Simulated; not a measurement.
# CuSe, r2SCAN: a self-consistent calculation at fixed positions

Program: an electronic-structure code (development build), plane waves with its own PAW datasets. The cell is a known structure type with other elements put in, at an estimated volume. It was generated, and needn't be a real material.

## Input

Lengths are in Å, energies in eV and positions fractional. Keys for the starting density, mixing and convergence are left out.

```yaml
crystal:
  lattice:
    - [0.0, 2.713678, 2.713678]
    - [2.713678, 0.0, 2.713678]
    - [2.713678, 2.713678, 0.0]
  atoms:
    - { symbol: Cu, position: [0.0, 0.0, 0.0] }
    - { symbol: Se, position: [0.5, 0.5, 0.5] }
kpoints:
  mp_grid: { grid: [6, 6, 6], shift: [0.0, 0.0, 0.0] }
magnetization:
  spin_polarized: false
scf:
  occupations: { method: cold, width: 0.0101 }
  lower_state_search: "off"
hamiltonian:
  pseudopotentials: { kind: paw }
  xc: r2scan
basis:
  ecutwfc: 500
```

## Result

- Free energy: -12109.2723 eV per cell, -6054.6361 eV per atom (its zero depends on the PAW datasets)
- Energy extrapolated to zero smearing: -12109.2722 eV per cell
- Valence electrons: 35
- k-points at the start of the run: 16
- Spin: not polarised

Electrons near each atom are the smooth valence density's integral over a sphere (radii in Å: Cu 1.40, Se 1.40). The spheres may overlap, only waves up to 11 Å⁻¹ are summed, and the values aren't ionic charges.

| Atom | Electrons |
|---|---|
| Cu 1 | 18.19 |
| Se 2 | 14.96 |

Long-wave Fourier components of the smooth valence density, as the integral over the cell of the density times exp(-iG·r), in electrons:

| h k l | d, Å | Re | Im |
|---|---|---|---|
| 0 0 1 | 3.134 | 3.65 | 0.00 |
| 0 1 0 | 3.134 | 3.65 | 0.00 |
| 1 0 0 | 3.134 | 3.65 | 0.00 |
| 1 1 1 | 3.134 | 3.65 | 0.00 |
| 0 1 1 | 2.714 | 24.0 | 0.00 |
| 1 0 1 | 2.714 | 24.0 | 0.00 |
| 1 1 0 | 2.714 | 24.0 | 0.00 |
| 0 1 -1 | 1.919 | 18.5 | 0.00 |
| 1 0 -1 | 1.919 | 18.5 | 0.00 |
| 1 1 2 | 1.919 | 18.5 | 0.00 |
| 1 -1 0 | 1.919 | 18.5 | 0.00 |
| 1 2 1 | 1.919 | 18.5 | 0.00 |
| 2 1 1 | 1.919 | 18.5 | 0.00 |
| 0 1 2 | 1.636 | 3.33 | 0.00 |

This state isn't known to be the ground state.
